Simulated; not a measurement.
# AuSn2, r2SCAN: a self-consistent calculation at fixed positions

Program: an electronic-structure code (development build), plane waves with its own PAW datasets. The cell is a known structure type with other elements put in, then strained and with its atoms displaced. It was generated, and needn't be a real material.

## Input

Lengths are in Å, energies in eV and positions fractional. Keys for the starting density, mixing and convergence are left out.

```yaml
crystal:
  lattice:
    - [0.047727, 3.196566, -0.021993]
    - [3.222337, 0.047727, -0.004434]
    - [1.643593, 1.664612, -6.353049]
  atoms:
    - { symbol: Au, position: [0.021407, 0.972078, 0.997918] }
    - { symbol: Sn, position: [0.345341, 0.36331, 0.277118] }
    - { symbol: Sn, position: [0.629843, 0.651323, 0.725238] }
kpoints:
  mp_grid: { grid: [6, 6, 3], shift: [0.0, 0.0, 0.5] }
magnetization:
  spin_polarized: false
scf:
  occupations: { method: fermi_dirac }
  lower_state_search: "off"
hamiltonian:
  pseudopotentials: { kind: paw }
  xc: r2scan
basis:
  ecutwfc: 500
```

## Result

- Free energy: -25240.2662 eV per cell, -8413.4221 eV per atom (its zero depends on the PAW datasets)
- Energy extrapolated to zero smearing: -25240.2511 eV per cell
- Valence electrons: 47
- k-points at the start of the run: 56
- Spin: not polarised

Electrons near each atom are the smooth valence density's integral over a sphere (radii in Å: Au 1.40, Sn 1.40). The spheres may overlap, only waves up to 11 Å⁻¹ are summed, and the values aren't ionic charges.

| Atom | Electrons |
|---|---|
| Au 1 | 18.06 |
| Sn 2 | 12.24 |
| Sn 3 | 12.26 |

Long-wave Fourier components of the smooth valence density, as its integral over the cell times exp(-iG·r), in electrons:

| h k l | d, Å | Re | Im |
|---|---|---|---|
| 0 0 1 | 6.339 | 12.9 | 0.25 |
| 0 0 2 | 3.170 | -3.81 | 0.56 |
| 0 1 1 | 3.124 | 0.60 | 2.89 |
| 0 1 0 | 3.120 | 1.59 | 2.61 |
| 1 0 1 | 3.108 | 0.87 | -2.27 |
| 1 0 0 | 3.088 | 1.54 | -2.44 |
| 1 0 2 | 2.566 | 21.7 | -0.36 |
| 0 1 2 | 2.565 | 21.5 | 1.32 |
| 0 1 -1 | 2.559 | 22.1 | 1.17 |
| 1 0 -1 | 2.532 | 21.8 | -0.45 |
| 1 1 1 | 2.303 | 21.1 | 0.78 |
| 1 -1 0 | 2.236 | 19.9 | -1.10 |
| 1 1 2 | 2.173 | 6.80 | 0.52 |
| 1 1 0 | 2.157 | 5.26 | 0.23 |

This state isn't known to be the ground state.
